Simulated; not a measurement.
# B6Cr2Nd, r2SCAN: a self-consistent calculation at fixed positions

Program: an electronic-structure code (development build), plane waves with its own PAW datasets. The cell is a known structure type with other elements put in, at an estimated volume. It was generated, and needn't be a real material.

## Input

Lengths are in Å, energies in eV and positions fractional. Keys for the starting density, mixing and convergence are left out.

```yaml
crystal:
  lattice:
    - [-1.600388, 3.340138, 4.238646]
    - [3.200776, 0.0, 0.0]
    - [1.600388, 3.340138, -4.238646]
  atoms:
    - { symbol: B, position: [0.5396, 0.3031, 0.9334] }
    - { symbol: B, position: [0.0666, 0.3031, 0.4604] }
    - { symbol: B, position: [0.4604, 0.6969, 0.0666] }
    - { symbol: B, position: [0.9334, 0.6969, 0.5396] }
    - { symbol: Cr, position: [0.3459, 0.8459, 0.6541] }
    - { symbol: Cr, position: [0.6541, 0.1541, 0.3459] }
    - { symbol: Nd, position: [0.0, 0.0, 0.0] }
    - { symbol: B, position: [0.6423, 0.5, 0.6423] }
    - { symbol: B, position: [0.3577, 0.5, 0.3577] }
kpoints:
  mp_grid: { grid: [4, 6, 4], shift: [0.5, 0.5, 0.5] }
magnetization:
  spin_polarized: false
scf:
  occupations: { method: fermi_dirac }
hamiltonian:
  pseudopotentials: { kind: paw }
  xc: r2scan
basis:
  ecutwfc: 500
```

## Result

- Free energy: -15052.0197 eV per cell, -1672.4466 eV per atom (its zero depends on the PAW datasets)
- Energy extrapolated to zero smearing: -15051.8515 eV per cell
- Valence electrons: 60
- k-points at the start of the run: 48 (the crystal's symmetry wasn't imposed)
- Spin: not polarised

Electrons near each atom are the smooth valence density's integral over a sphere (radii in Å: B 1.15, Cr 1.40, Nd 1.40). The spheres may overlap, only waves up to 11 Å⁻¹ are summed, and the values aren't ionic charges.

| Atom | Electrons |
|---|---|
| B 1 | 3.17 |
| B 2 | 3.17 |
| B 3 | 3.17 |
| B 4 | 3.17 |
| Cr 5 | 14.04 |
| Cr 6 | 14.04 |
| Nd 7 | 11.60 |
| B 8 | 3.23 |
| B 9 | 3.23 |

Long-wave Fourier components of the smooth valence density, as its integral over the cell times exp(-iG·r), in electrons:

| h k l | d, Å | Re | Im |
|---|---|---|---|
| 1 0 0 | 5.247 | -6.31 | 0.00 |
| 0 0 1 | 5.247 | -6.31 | 0.00 |
| 1 0 -1 | 4.239 | -1.18 | 0.00 |
| 1 0 1 | 3.340 | 20.4 | 0.00 |
| 0 1 0 | 2.994 | 12.5 | 0.00 |
| 1 -1 -1 | 2.994 | 12.5 | 0.00 |
| 0 1 1 | 2.886 | -10.1 | 0.00 |
| 1 -1 0 | 2.886 | -10.2 | 0.00 |
| 2 0 0 | 2.623 | 2.15 | 0.00 |
| 0 0 2 | 2.623 | 2.16 | 0.00 |
| 2 0 -1 | 2.603 | 20.5 | 0.00 |
| 1 0 -2 | 2.603 | 20.5 | 0.00 |
| 1 1 0 | 2.386 | 11.0 | 0.00 |
| 2 -1 -1 | 2.386 | 11.0 | 0.00 |

This state isn't known to be the ground state.
